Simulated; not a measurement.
# O2Ag4Ba4Mn4, PBE +U: a self-consistent calculation at fixed positions

Program: an electronic-structure code (development build), plane waves with its own PAW datasets. The cell is a known structure type with other elements put in, at an estimated volume. It was generated, and needn't be a real material.

## Input

Lengths are in Å, energies in eV and positions fractional. Keys for the starting density, mixing and convergence are left out.

```yaml
crystal:
  lattice:
    - [4.60138927, 0.0, 0.0]
    - [-2.30069413, 3.98491992, 0.0]
    - [0.0, 0.0, 19.57788456]
  atoms:
    - { symbol: O, position: [0.3333, 0.6667, 0.75] }
    - { symbol: O, position: [0.6666, 0.3333, 0.25] }
    - { symbol: Ag, position: [0.3333, 0.6667, 0.3873] }
    - { symbol: Ag, position: [0.6666, 0.3333, 0.8873] }
    - { symbol: Ag, position: [0.3333, 0.6667, 0.1127] }
    - { symbol: Ag, position: [0.6667, 0.3334, 0.6127] }
    - { symbol: Ba, position: [0.0, 0.0, 0.25] }
    - { symbol: Ba, position: [0.0, 0.0, 0.75] }
    - { symbol: Ba, position: [0.0, 0.0, 0.0] }
    - { symbol: Ba, position: [0.0, 0.0, 0.5] }
    - { symbol: Mn, position: [0.3333, 0.6667, 0.6495], spin: 1.75 }
    - { symbol: Mn, position: [0.6666, 0.3333, 0.1495], spin: -1.75 }
    - { symbol: Mn, position: [0.3333, 0.6667, 0.8505], spin: -1.75 }
    - { symbol: Mn, position: [0.6667, 0.3334, 0.3505], spin: 1.75 }
kpoints:
  mp_grid: { grid: [5, 5, 1], shift: [0.0, 0.0, 0.5] }
magnetization:
  spin_polarized: true
scf:
  occupations: { method: fermi_dirac, width: 0.0206 }
  lower_state_search: "off"
hamiltonian:
  pseudopotentials: { kind: paw }
  xc: pbe
  hubbard:
    projectors: all-electron-ortho-atomic
    sites: [{ species: Mn, l: d, u_eff: 5.18 }]
basis:
  ecutwfc: 420
```

## Result

- Free energy: -70887.0494 eV per cell, -5063.3607 eV per atom (its zero depends on the PAW datasets)
- Valence electrons: 188
- Spin: collinear
- Total spin moment of the cell: about 0.0 μB

Electrons near each atom are the smooth valence density's integral over a sphere (radii in Å: O 0.95, Ag 1.40, Ba 1.40, Mn 1.40). The spheres may overlap, only waves up to 11 Å⁻¹ are summed, and the values aren't ionic charges. The spin moments are the program's own, from other spheres that don't overlap.

| Atom | Electrons | Spin moment, μB |
|---|---|---|
| O 1 | 5.73 | 0.00 |
| O 2 | 5.73 | 0.00 |
| Ag 3 | 18.11 | 0.04 |
| Ag 4 | 18.11 | -0.04 |
| Ag 5 | 18.11 | -0.04 |
| Ag 6 | 18.11 | 0.04 |
| Ba 7 | 7.43 | 0.00 |
| Ba 8 | 7.43 | 0.00 |
| Ba 9 | 7.35 | 0.02 |
| Ba 10 | 7.35 | -0.02 |
| Mn 11 | 14.08 | 3.90 |
| Mn 12 | 14.08 | -3.90 |
| Mn 13 | 14.08 | -3.90 |
| Mn 14 | 14.08 | 3.90 |

Long-wave Fourier components of the smooth valence density, as its integral over the cell times exp(-iG·r), in electrons:

| h k l | d, Å | Re | Im |
|---|---|---|---|
| 0 0 2 | 9.789 | -17.9 | 0.00 |
| 0 0 4 | 4.894 | -67.1 | 0.00 |
| 1 0 0 | 3.985 | -37.9 | -0.01 |
| 0 1 0 | 3.985 | -37.9 | 0.01 |
| 1 -1 0 | 3.985 | -37.9 | -0.02 |
| 1 0 1 | 3.905 | 8.41 | 0.00 |
| 1 0 -1 | 3.905 | -8.43 | -0.01 |
| 0 1 1 | 3.905 | -8.41 | -0.01 |
| 0 1 -1 | 3.905 | 8.43 | -0.01 |
| 1 -1 1 | 3.905 | -8.42 | 0.00 |
| 1 -1 -1 | 3.905 | 8.42 | 0.00 |
| 1 0 2 | 3.691 | 7.40 | 0.00 |
| 1 0 -2 | 3.691 | 7.40 | 0.00 |
| 0 1 2 | 3.691 | 7.40 | 0.00 |

This state isn't known to be the ground state.
